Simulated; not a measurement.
# RbI3Ge, a composed functional: a self-consistent calculation at fixed positions

Program: an electronic-structure code (development build), plane waves with its own PAW datasets. The cell is a known structure type with other elements put in, at an estimated volume. It was generated, and needn't be a real material.

## Input

Lengths are in Å, energies in eV and positions fractional. Keys for the starting density, mixing and convergence are left out.

```yaml
crystal:
  lattice:
    - [6.025031, 0.0, 0.0]
    - [0.0, 6.025031, 0.0]
    - [0.0, 0.0, 6.025031]
  atoms:
    - { symbol: Rb, position: [0.0, 0.0, 0.0] }
    - { symbol: I, position: [0.0, 0.5, 0.5] }
    - { symbol: I, position: [0.5, 0.0, 0.5] }
    - { symbol: I, position: [0.5, 0.5, 0.0] }
    - { symbol: Ge, position: [0.5, 0.5, 0.5] }
kpoints:
  mp_grid: { grid: [3, 3, 3], shift: [0.0, 0.0, 0.0] }
magnetization:
  spin_polarized: false
scf:
  occupations: { method: tetrahedron }
  lower_state_search: "off"
hamiltonian:
  pseudopotentials: { kind: paw }
  xc: { exchange: r2scan, correlation: pbe }
basis:
  ecutwfc: 500
```

## Result

- Free energy: -30167.1545 eV per cell, -6033.4309 eV per atom (its zero depends on the PAW datasets)
- Valence electrons: 74
- k-points at the start of the run: 4
- Spin: not polarised

Electrons near each atom are the smooth valence density's integral over a sphere (radii in Å: Rb 1.40, I 1.40, Ge 1.40). The spheres may overlap, only waves up to 11 Å⁻¹ are summed, and the values aren't ionic charges.

| Atom | Electrons |
|---|---|
| Rb 1 | 7.45 |
| I 2 | 15.07 |
| I 3 | 15.07 |
| I 4 | 15.07 |
| Ge 5 | 12.40 |

Long-wave Fourier components of the smooth valence density, as the integral over the cell of the density times exp(-iG·r), in electrons:

| h k l | d, Å | Re | Im |
|---|---|---|---|
| 0 0 1 | 6.025 | -20.0 | 0.00 |
| 0 1 0 | 6.025 | -20.0 | 0.00 |
| 1 0 0 | 6.025 | -20.0 | 0.00 |
| 0 1 1 | 4.260 | 4.00 | 0.00 |
| 0 1 -1 | 4.260 | 4.00 | 0.00 |
| 1 0 1 | 4.260 | 4.00 | 0.00 |
| 1 0 -1 | 4.260 | 4.00 | 0.00 |
| 1 1 0 | 4.260 | 4.00 | 0.00 |
| 1 -1 0 | 4.260 | 4.00 | 0.00 |
| 1 1 1 | 3.479 | 28.7 | 0.00 |
| 1 1 -1 | 3.479 | 28.7 | 0.00 |
| 1 -1 1 | 3.479 | 28.7 | 0.00 |
| 1 -1 -1 | 3.479 | 28.7 | 0.00 |
| 0 0 2 | 3.013 | 44.2 | 0.00 |

This state isn't known to be the ground state.
